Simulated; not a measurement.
# Cd2In4S8, PBE: a self-consistent calculation at fixed positions

Program: an electronic-structure code (development build), plane waves with its own PAW datasets. The cell is strained, with displaced atoms. It was generated, and needn't be a real material.

## Input

Lengths are in Å, energies in eV and positions fractional. Keys for the starting density, mixing and convergence are left out.

```yaml
crystal:
  lattice:
    - [-0.088251, 5.320437, 5.372081]
    - [5.430081, -0.077207, 5.361037]
    - [5.444995, 5.324307, -0.092121]
  atoms:
    - { symbol: Cd, position: [0.020229, 0.988352, 0.98632] }
    - { symbol: Cd, position: [0.22862, 0.233683, 0.273193] }
    - { symbol: In, position: [0.646436, 0.601418, 0.630312] }
    - { symbol: In, position: [0.105538, 0.635039, 0.607962] }
    - { symbol: In, position: [0.606973, 0.653867, 0.14551] }
    - { symbol: In, position: [0.650694, 0.094535, 0.628749] }
    - { symbol: S, position: [0.365474, 0.382397, 0.425885] }
    - { symbol: S, position: [0.394967, 0.885738, 0.844583] }
    - { symbol: S, position: [0.383769, 0.368312, 0.846612] }
    - { symbol: S, position: [0.880266, 0.421685, 0.856754] }
    - { symbol: S, position: [0.84339, 0.396385, 0.389612] }
    - { symbol: S, position: [0.83254, 0.875588, 0.884768] }
    - { symbol: S, position: [0.400135, 0.886818, 0.3166] }
    - { symbol: S, position: [0.833667, 0.87397, 0.415627] }
kpoints:
  mp_grid: { grid: [3, 3, 3], shift: [0.0, 0.0, 0.0] }
magnetization:
  spin_polarized: false
scf:
  occupations: { method: fermi_dirac }
  lower_state_search: "off"
hamiltonian:
  pseudopotentials: { kind: paw }
  xc: pbe
basis:
  ecutwfc: 420
```

## Result

- Free energy: -46122.0045 eV per cell, -3294.4289 eV per atom (its zero depends on the PAW datasets)
- Energy extrapolated to zero smearing: -46122.0030 eV per cell
- Valence electrons: 140
- k-points at the start of the run: 14
- Spin: not polarised

Electrons near each atom are the smooth valence density's integral over a sphere (radii in Å: Cd 1.40, In 1.40, S 1.32). The spheres may overlap, only waves up to 11 Å⁻¹ are summed, and the values aren't ionic charges.

| Atom | Electrons |
|---|---|
| Cd 1 | 18.73 |
| Cd 2 | 18.86 |
| In 3 | 11.48 |
| In 4 | 11.52 |
| In 5 | 11.59 |
| In 6 | 11.61 |
| S 7 | 5.36 |
| S 8 | 5.41 |
| S 9 | 5.27 |
| S 10 | 5.41 |
| S 11 | 5.44 |
| S 12 | 5.49 |
| S 13 | 5.59 |
| S 14 | 5.46 |

Long-wave Fourier components of the smooth valence density, as the integral over the cell of the density times exp(-iG·r), in electrons:

| h k l | d, Å | Re | Im |
|---|---|---|---|
| 0 0 1 | 6.298 | -3.96 | 1.17 |
| 1 0 0 | 6.291 | 3.20 | 0.95 |
| 0 1 0 | 6.276 | 5.40 | 2.50 |
| 1 1 1 | 6.157 | -2.72 | -0.32 |
| 0 1 1 | 5.481 | 5.83 | 2.92 |
| 1 1 0 | 5.411 | -6.75 | -4.84 |
| 1 0 1 | 5.360 | -5.67 | -0.73 |
| 1 0 -1 | 3.888 | 30.0 | -4.21 |
| 1 -1 0 | 3.859 | 30.4 | -0.71 |
| 0 1 -1 | 3.838 | 30.7 | 4.94 |
| 1 2 1 | 3.814 | 30.4 | 1.33 |
| 1 1 2 | 3.806 | 31.1 | 9.55 |
| 2 1 1 | 3.780 | 30.7 | -1.86 |
| 1 -1 -1 | 3.320 | 17.9 | 21.6 |

This state isn't known to be the ground state.
